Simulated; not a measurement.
# LiB15N16, r2SCAN: a self-consistent calculation at fixed positions

Program: an electronic-structure code (development build), plane waves with its own PAW datasets. The cell is a crystal's, with a point defect. It was generated, and needn't be a real material.

## Input

Lengths are in Å, energies in eV and positions fractional. Keys for the starting density, mixing and convergence are left out.

```yaml
crystal:
  lattice:
    - [-3.61717642, 3.61717642, 3.61717642]
    - [3.61717642, -3.61717642, 3.61717642]
    - [3.61717642, 3.61717642, -3.61717642]
  atoms:
    - { symbol: Li, position: [0.0, 0.0, 0.0] }
    - { symbol: B, position: [0.0, 0.25, 0.75] }
    - { symbol: B, position: [0.0, 0.5, 0.5] }
    - { symbol: B, position: [0.0, 0.75, 0.25] }
    - { symbol: B, position: [0.25, 0.0, 0.75] }
    - { symbol: B, position: [0.25, 0.25, 0.5] }
    - { symbol: B, position: [0.25, 0.5, 0.25] }
    - { symbol: B, position: [0.25, 0.75, 0.0] }
    - { symbol: B, position: [0.5, 0.0, 0.5] }
    - { symbol: B, position: [0.5, 0.25, 0.25] }
    - { symbol: B, position: [0.5, 0.5, 0.0] }
    - { symbol: B, position: [0.5, 0.75, 0.75] }
    - { symbol: B, position: [0.75, 0.0, 0.25] }
    - { symbol: B, position: [0.75, 0.25, 0.0] }
    - { symbol: B, position: [0.75, 0.5, 0.75] }
    - { symbol: B, position: [0.75, 0.75, 0.5] }
    - { symbol: "N", position: [0.25, 0.25, 0.25], spin: 0.5 }
    - { symbol: "N", position: [0.25, 0.5, 0.0] }
    - { symbol: "N", position: [0.25, 0.75, 0.75] }
    - { symbol: "N", position: [0.25, 0.0, 0.5] }
    - { symbol: "N", position: [0.5, 0.25, 0.0] }
    - { symbol: "N", position: [0.5, 0.5, 0.75] }
    - { symbol: "N", position: [0.5, 0.75, 0.5] }
    - { symbol: "N", position: [0.5, 0.0, 0.25] }
    - { symbol: "N", position: [0.75, 0.25, 0.75] }
    - { symbol: "N", position: [0.75, 0.5, 0.5] }
    - { symbol: "N", position: [0.75, 0.75, 0.25] }
    - { symbol: "N", position: [0.75, 0.0, 0.0], spin: 0.5 }
    - { symbol: "N", position: [0.0, 0.25, 0.5] }
    - { symbol: "N", position: [0.0, 0.5, 0.25] }
    - { symbol: "N", position: [0.0, 0.75, 0.0], spin: 0.5 }
    - { symbol: "N", position: [0.0, 0.0, 0.75], spin: 0.5 }
kpoints:
  mp_grid: { grid: [4, 4, 4], shift: [0.5, 0.5, 0.5] }
magnetization:
  spin_polarized: true
scf:
  occupations: { method: gaussian, width: 0.0257 }
hamiltonian:
  pseudopotentials: { kind: paw }
  xc: r2scan
basis:
  ecutwfc: 500
```

## Result

- Free energy: -8743.7356 eV per cell, -273.2417 eV per atom (its zero depends on the PAW datasets)
- Energy extrapolated to zero smearing: -8743.7342 eV per cell
- Valence electrons: 128
- k-points at the start of the run: 6
- Spin: collinear
- Total spin moment of the cell: about 0.2 μB

Electrons near each atom are the smooth valence density's integral over a sphere (radii in Å: Li 1.40, B 1.15, N 1.02). The spheres may overlap, only waves up to 11 Å⁻¹ are summed, and the values aren't ionic charges. The spin moments are the program's own, from other spheres that don't overlap.

| Atom | Electrons | Spin moment, μB |
|---|---|---|
| Li 1 | 8.18 | 0.00 |
| B 2 | 4.26 | 0.00 |
| B 3 | 4.27 | 0.00 |
| B 4 | 4.26 | 0.00 |
| B 5 | 4.26 | 0.00 |
| B 6 | 4.26 | 0.00 |
| B 7 | 4.26 | 0.00 |
| B 8 | 4.26 | 0.00 |
| B 9 | 4.27 | 0.00 |
| B 10 | 4.26 | 0.00 |
| B 11 | 4.27 | 0.00 |
| B 12 | 4.26 | 0.00 |
| B 13 | 4.26 | 0.00 |
| B 14 | 4.26 | 0.00 |
| B 15 | 4.26 | 0.00 |
| B 16 | 4.26 | 0.00 |
| N 17 | 5.38 | 0.02 |
| N 18 | 5.51 | 0.00 |
| N 19 | 5.51 | 0.00 |
| N 20 | 5.51 | 0.00 |
| N 21 | 5.51 | 0.00 |
| N 22 | 5.51 | 0.00 |
| N 23 | 5.51 | 0.00 |
| N 24 | 5.51 | 0.00 |
| N 25 | 5.51 | 0.00 |
| N 26 | 5.51 | 0.00 |
| N 27 | 5.51 | 0.00 |
| N 28 | 5.38 | 0.02 |
| N 29 | 5.51 | 0.00 |
| N 30 | 5.51 | 0.00 |
| N 31 | 5.38 | 0.02 |
| N 32 | 5.38 | 0.02 |

Long-wave Fourier components of the smooth valence density, as its integral over the cell times exp(-iG·r), in electrons:

| h k l | d, Å | Re | Im |
|---|---|---|---|
| 0 0 1 | 5.115 | 0.46 | 0.00 |
| 0 1 0 | 5.115 | 0.46 | 0.00 |
| 0 1 -1 | 5.115 | 0.46 | 0.00 |
| 1 0 0 | 5.115 | 0.46 | 0.00 |
| 1 0 -1 | 5.115 | 0.46 | 0.00 |
| 1 -1 0 | 5.115 | 0.46 | 0.00 |
| 1 -1 -1 | 3.617 | 0.60 | 0.00 |
| 1 1 -1 | 3.617 | 0.60 | 0.00 |
| 1 -1 1 | 3.617 | 0.60 | 0.00 |
| 2 -1 -1 | 2.953 | 0.77 | -0.04 |
| 0 1 1 | 2.953 | 0.77 | 0.04 |
| 0 1 -2 | 2.953 | 0.77 | 0.04 |
| 0 2 -1 | 2.953 | 0.77 | -0.04 |
| 1 0 1 | 2.953 | 0.77 | 0.04 |

This state isn't known to be the ground state.
